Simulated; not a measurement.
# Zr2Br8, PBE: a self-consistent calculation at fixed positions

Program: an electronic-structure code (development build), plane waves with its own PAW datasets. The cell is a known structure type with other elements put in, then strained and with its atoms displaced. It was generated, and needn't be a real material.

## Input

Lengths are in Å, energies in eV and positions fractional. Keys for the starting density, mixing and convergence are left out.

```yaml
crystal:
  lattice:
    - [-4.234729, 4.265293, 3.840453]
    - [4.263488, -4.260598, 3.867155]
    - [4.177876, 4.203744, -3.835242]
  atoms:
    - { symbol: Zr, position: [0.981567, 0.95066, 0.921127] }
    - { symbol: Zr, position: [0.786837, 0.335707, 0.542992] }
    - { symbol: Br, position: [0.234605, 0.874489, 0.307872] }
    - { symbol: Br, position: [0.67236, 0.840277, 0.155503] }
    - { symbol: Br, position: [0.556079, 0.893224, 0.672661] }
    - { symbol: Br, position: [0.722507, 0.510431, 0.815305] }
    - { symbol: Br, position: [0.430068, 0.272583, 0.161854] }
    - { symbol: Br, position: [0.113562, 0.768149, 0.706529] }
    - { symbol: Br, position: [0.130125, 0.250892, 0.791646] }
    - { symbol: Br, position: [0.052766, 0.330022, 0.338543] }
kpoints:
  mp_grid: { grid: [3, 3, 3], shift: [0.5, 0.0, 0.5] }
magnetization:
  spin_polarized: false
scf:
  occupations: { method: fermi_dirac, width: 0.114 }
  lower_state_search: "off"
hamiltonian:
  pseudopotentials: { kind: paw }
  xc: pbe
basis:
  ecutwfc: 420
```

## Result

- Free energy: -30640.5850 eV per cell, -3064.0585 eV per atom (its zero depends on the PAW datasets)
- Energy extrapolated to zero smearing: -30640.5705 eV per cell
- Valence electrons: 80
- k-points at the start of the run: 14
- Spin: not polarised

Electrons near each atom are the smooth valence density's integral over a sphere (radii in Å: Zr 1.40, Br 1.40). The spheres may overlap, only waves up to 11 Å⁻¹ are summed, and the values aren't ionic charges.

| Atom | Electrons |
|---|---|
| Zr 1 | 10.09 |
| Zr 2 | 10.03 |
| Br 3 | 6.02 |
| Br 4 | 6.03 |
| Br 5 | 6.07 |
| Br 6 | 6.39 |
| Br 7 | 6.16 |
| Br 8 | 6.32 |
| Br 9 | 6.17 |
| Br 10 | 6.11 |

Long-wave Fourier components of the smooth valence density, as its integral over the cell times exp(-iG·r), in electrons:

| h k l | d, Å | Re | Im |
|---|---|---|---|
| 1 -1 0 | 6.019 | 0.93 | -4.52 |
| 0 0 1 | 5.938 | -0.08 | 8.21 |
| 0 1 0 | 5.713 | 7.13 | -3.02 |
| 1 0 0 | 5.704 | 11.4 | 5.10 |
| 0 1 -1 | 5.696 | 13.0 | 7.66 |
| 1 0 -1 | 5.670 | 7.85 | -10.8 |
| 1 -1 1 | 4.234 | 24.0 | -0.89 |
| 1 -1 -1 | 4.220 | 17.8 | -2.34 |
| 1 1 -1 | 3.854 | -4.75 | 4.26 |
| 1 -2 1 | 3.415 | -1.79 | 2.59 |
| 1 -2 0 | 3.415 | 4.75 | 3.26 |
| 2 -1 0 | 3.409 | 2.18 | -3.11 |
| 2 -1 -1 | 3.398 | -6.11 | -8.04 |
| 1 0 1 | 3.389 | -3.74 | 3.93 |

This state isn't known to be the ground state.
